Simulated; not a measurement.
# Sn2Se2H2, PBE: a self-consistent calculation at fixed positions

Program: an electronic-structure code (development build), plane waves with its own PAW datasets. The cell is a known structure type with other elements put in, at an estimated volume. It was generated, and needn't be a real material.

## Input

Lengths are in Å, energies in eV and positions fractional. Keys for the starting density, mixing and convergence are left out.

```yaml
crystal:
  lattice:
    - [-6.90802, 0.0, 0.0]
    - [0.0, -3.151928, 3.093797]
    - [0.0, 3.151928, 3.093797]
  atoms:
    - { symbol: Sn, position: [0.5, 0.50166, 0.50166] }
    - { symbol: Sn, position: [0.0, 0.50166, 0.50166] }
    - { symbol: Se, position: [0.25, 0.47534, 0.99876] }
    - { symbol: Se, position: [0.75, 0.99876, 0.47534] }
    - { symbol: H, position: [0.75, 0.98349, 0.13309] }
    - { symbol: H, position: [0.25, 0.13309, 0.98349] }
kpoints:
  mp_grid: { grid: [3, 4, 4], shift: [0.0, 0.0, 0.0] }
magnetization:
  spin_polarized: false
scf:
  occupations: { method: gaussian, width: 0.0567 }
  lower_state_search: "off"
hamiltonian:
  pseudopotentials: { kind: paw }
  xc: pbe
basis:
  ecutwfc: 420
```

## Result

- Free energy: -23015.9289 eV per cell, -3835.9882 eV per atom (its zero depends on the PAW datasets)
- Energy extrapolated to zero smearing: -23015.9274 eV per cell
- Valence electrons: 62
- k-points at the start of the run: 14
- Spin: not polarised

Electrons near each atom are the smooth valence density's integral over a sphere (radii in Å: Sn 1.40, Se 1.40, H 0.66). The spheres may overlap, only waves up to 11 Å⁻¹ are summed, and the values aren't ionic charges.

| Atom | Electrons |
|---|---|
| Sn 1 | 12.20 |
| Sn 2 | 12.20 |
| Se 3 | 15.18 |
| Se 4 | 15.18 |
| H 5 | 0.67 |
| H 6 | 0.67 |

Long-wave Fourier components of the smooth valence density, as its integral over the cell times exp(-iG·r), in electrons:

| h k l | d, Å | Re | Im |
|---|---|---|---|
| 0 0 1 | 4.416 | -19.6 | -2.22 |
| 0 1 0 | 4.416 | -19.6 | -2.22 |
| 1 0 1 | 3.721 | 2.60 | -24.5 |
| 1 0 -1 | 3.721 | -2.60 | -24.5 |
| 1 1 0 | 3.721 | -2.60 | 24.5 |
| 1 -1 0 | 3.721 | 2.60 | 24.5 |
| 2 0 0 | 3.454 | -6.67 | 0.00 |
| 0 1 -1 | 3.152 | -4.50 | 0.00 |
| 0 1 1 | 3.094 | -4.31 | -4.84 |
| 1 1 -1 | 2.868 | -4.09 | 0.00 |
| 1 -1 1 | 2.868 | 4.09 | 0.00 |
| 2 0 1 | 2.721 | -15.9 | 2.03 |
| 2 0 -1 | 2.721 | -15.9 | -2.03 |
| 2 1 0 | 2.721 | -15.9 | 2.03 |

This state isn't known to be the ground state.
